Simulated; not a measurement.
# P2HfCo2, a composed functional: a self-consistent calculation at fixed positions

Program: an electronic-structure code (development build), plane waves with its own PAW datasets. The cell is a known structure type with other elements put in, then strained and with its atoms displaced. It was generated, and needn't be a real material.

## Input

Lengths are in Å, energies in eV and positions fractional. Keys for the starting density, mixing and convergence are left out.

```yaml
crystal:
  lattice:
    - [0.003318, 3.73004, -0.010123]
    - [3.736513, 0.003318, -0.019319]
    - [1.899475, 1.882168, -5.702911]
  atoms:
    - { symbol: P, position: [0.356289, 0.364254, 0.288168] }
    - { symbol: P, position: [0.609351, 0.617347, 0.697013] }
    - { symbol: Hf, position: [0.068856, 0.049384, 0.005592] }
    - { symbol: Co, position: [0.742368, 0.278696, 0.491127] }
    - { symbol: Co, position: [0.183032, 0.720263, 0.524829] }
kpoints:
  mp_grid: { grid: [3, 3, 2], shift: [0, 0, 0] }
magnetization:
  spin_polarized: false
scf:
  occupations: { method: fermi_dirac, width: 0.0377 }
hamiltonian:
  pseudopotentials: { kind: paw }
  xc: { preset: r2scan0, exx: 0.142 }
basis:
  ecutwfc: 500
```

## Result

The hybrid ran on the mesh above. Its free energy and density were then corrected to a 5×5×3 mesh, by adding the change that an r2SCAN run showed between the two meshes.

- Free energy: -27509.0633 eV per cell, -5501.8127 eV per atom (its zero depends on the PAW datasets)
- Valence electrons: 70
- k-points at the start of the run: 10
- Spin: not polarised

Electrons near each atom are the smooth valence density's integral over a sphere (radii in Å: P 1.39, Hf 1.40, Co 1.39). The spheres may overlap, only waves up to 11 Å⁻¹ are summed, and the values aren't ionic charges.

| Atom | Electrons |
|---|---|
| P 1 | 4.95 |
| P 2 | 5.42 |
| Hf 3 | 23.58 |
| Co 4 | 17.51 |
| Co 5 | 17.48 |

Long-wave Fourier components of the smooth valence density, as its integral over the cell times exp(-iG·r), in electrons:

| h k l | d, Å | Re | Im |
|---|---|---|---|
| 0 0 1 | 5.688 | -10.3 | 0.65 |
| 0 1 1 | 3.561 | 17.7 | -6.87 |
| 1 0 1 | 3.550 | 12.4 | -9.41 |
| 0 1 0 | 3.539 | 9.65 | -6.07 |
| 1 0 0 | 3.539 | 18.8 | -7.22 |
| 0 0 2 | 2.844 | 38.0 | -3.90 |
| 0 1 2 | 2.675 | 18.0 | -5.63 |
| 1 0 2 | 2.666 | 15.7 | -7.23 |
| 1 0 -1 | 2.652 | 10.2 | -7.99 |
| 0 1 -1 | 2.648 | 24.2 | -3.91 |
| 1 1 1 | 2.642 | -8.90 | -14.8 |
| 1 -1 0 | 2.638 | -4.86 | -7.26 |
| 1 1 2 | 2.406 | 30.7 | -7.82 |
| 1 -1 -1 | 2.396 | 35.1 | 4.87 |

This state isn't known to be the ground state.
